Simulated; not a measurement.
# TlMgSn2O6, PBE: a self-consistent calculation at fixed positions

Program: an electronic-structure code (development build), plane waves with its own PAW datasets. The cell is a known structure type with other elements put in, then strained and with its atoms displaced. It was generated, and needn't be a real material.

## Input

Lengths are in Å, energies in eV and positions fractional. Keys for the starting density, mixing and convergence are left out.

```yaml
crystal:
  lattice:
    - [2.81114, 4.698394, 0.059492]
    - [-2.78724, 4.684595, 0.07328]
    - [-0.023015, -3.043999, 5.740623]
  atoms:
    - { symbol: Tl, position: [0.007962, 0.970645, 0.990005] }
    - { symbol: Mg, position: [0.569974, 0.496632, 0.525098] }
    - { symbol: Sn, position: [0.236822, 0.24803, 0.729275] }
    - { symbol: Sn, position: [0.743436, 0.776274, 0.2666] }
    - { symbol: O, position: [0.750255, 0.761623, 0.83267] }
    - { symbol: O, position: [0.298634, 0.735196, 0.855583] }
    - { symbol: O, position: [0.735653, 0.334012, 0.838298] }
    - { symbol: O, position: [0.32096, 0.160851, 0.150765] }
    - { symbol: O, position: [0.687303, 0.231713, 0.161296] }
    - { symbol: O, position: [0.266145, 0.743676, 0.189814] }
kpoints:
  mp_grid: { grid: [4, 4, 3], shift: [0.5, 0.5, 0.0] }
magnetization:
  spin_polarized: false
scf:
  occupations: { method: cold, width: 0.0316 }
  lower_state_search: "off"
hamiltonian:
  pseudopotentials: { kind: paw }
  xc: pbe
basis:
  ecutwfc: 420
```

## Result

- Free energy: -28805.7181 eV per cell, -2880.5718 eV per atom (its zero depends on the PAW datasets)
- Energy extrapolated to zero smearing: -28805.7183 eV per cell
- Valence electrons: 87
- k-points at the start of the run: 24
- Spin: not polarised

Electrons near each atom are the smooth valence density's integral over a sphere (radii in Å: Tl 1.40, Mg 1.40, Sn 1.40, O 0.95). The spheres may overlap, only waves up to 11 Å⁻¹ are summed, and the values aren't ionic charges.

| Atom | Electrons |
|---|---|
| Tl 1 | 12.61 |
| Mg 2 | 8.80 |
| Sn 3 | 11.81 |
| Sn 4 | 11.87 |
| O 5 | 5.60 |
| O 6 | 5.67 |
| O 7 | 5.47 |
| O 8 | 5.47 |
| O 9 | 5.49 |
| O 10 | 5.66 |

Long-wave Fourier components of the smooth valence density, as its integral over the cell times exp(-iG·r), in electrons:

| h k l | d, Å | Re | Im |
|---|---|---|---|
| 0 0 1 | 5.783 | 16.8 | 1.52 |
| 1 0 0 | 4.655 | -4.43 | 3.44 |
| 0 1 0 | 4.646 | 3.45 | 3.05 |
| 1 1 -1 | 4.495 | 2.20 | 3.01 |
| 1 0 -1 | 4.194 | 2.27 | -6.43 |
| 1 1 0 | 4.176 | 5.28 | -3.09 |
| 0 1 -1 | 4.164 | 4.83 | 9.10 |
| 0 1 1 | 3.248 | 24.2 | -4.57 |
| 1 0 1 | 3.240 | 18.0 | -0.52 |
| 1 1 -2 | 3.140 | 22.8 | -2.70 |
| 0 0 2 | 2.892 | -14.1 | -0.83 |
| 1 1 1 | 2.828 | 10.7 | 3.54 |
| 1 0 -2 | 2.802 | 11.3 | -2.55 |
| 1 -1 0 | 2.799 | 18.0 | -7.07 |

This state isn't known to be the ground state.
